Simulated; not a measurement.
# CsNAu3, PBE: a self-consistent calculation at fixed positions

Program: an electronic-structure code (development build), plane waves with its own PAW datasets. The cell is a known structure type with other elements put in, then strained and with its atoms displaced. It was generated, and needn't be a real material.

## Input

Lengths are in Å, energies in eV and positions fractional. Keys for the starting density, mixing and convergence are left out.

```yaml
crystal:
  lattice:
    - [4.794003, -0.071166, -0.02519]
    - [-0.071166, 4.680772, -0.022005]
    - [-0.02519, -0.022005, 4.935761]
  atoms:
    - { symbol: Cs, position: [0.001554, 0.996212, 0.996457] }
    - { symbol: "N", position: [0.492963, 0.508218, 0.492777] }
    - { symbol: Au, position: [0.006229, 0.505866, 0.500152] }
    - { symbol: Au, position: [0.502314, 0.01333, 0.500582] }
    - { symbol: Au, position: [0.496868, 0.501235, 0.011859] }
kpoints:
  mp_grid: { grid: [4, 4, 4], shift: [0.5, 0.5, 0.5] }
magnetization:
  spin_polarized: false
scf:
  occupations: { method: fermi_dirac }
  lower_state_search: "off"
hamiltonian:
  pseudopotentials: { kind: paw }
  xc: pbe
basis:
  ecutwfc: 420
```

## Result

- Free energy: -45499.2847 eV per cell, -9099.8569 eV per atom (its zero depends on the PAW datasets)
- Energy extrapolated to zero smearing: -45499.2403 eV per cell
- Valence electrons: 71
- k-points at the start of the run: 32
- Spin: not polarised

Electrons near each atom are the smooth valence density's integral over a sphere (radii in Å: Cs 1.40, N 1.02, Au 1.40). The spheres may overlap, only waves up to 11 Å⁻¹ are summed, and the values aren't ionic charges.

| Atom | Electrons |
|---|---|
| Cs 1 | 6.74 |
| N 2 | 4.47 |
| Au 3 | 17.69 |
| Au 4 | 17.69 |
| Au 5 | 17.69 |

Long-wave Fourier components of the smooth valence density, as its integral over the cell times exp(-iG·r), in electrons:

| h k l | d, Å | Re | Im |
|---|---|---|---|
| 0 0 1 | 4.935 | -14.2 | -1.16 |
| 1 0 0 | 4.792 | -14.2 | -0.93 |
| 0 1 0 | 4.679 | -14.2 | -0.25 |
| 1 0 -1 | 3.456 | -5.61 | -1.00 |
| 1 0 1 | 3.420 | -5.66 | 1.36 |
| 0 1 -1 | 3.412 | -5.60 | -0.64 |
| 1 -1 0 | 3.399 | -5.60 | -0.29 |
| 0 1 1 | 3.380 | -5.56 | 1.84 |
| 1 1 0 | 3.299 | -5.50 | 2.38 |
| 1 -1 -1 | 2.800 | 32.4 | 1.61 |
| 1 -1 1 | 2.799 | 32.4 | -0.30 |
| 1 1 -1 | 2.760 | 31.8 | -0.76 |
| 1 1 1 | 2.725 | 31.4 | -2.61 |
| 0 0 2 | 2.468 | 33.0 | -1.22 |

This state isn't known to be the ground state.
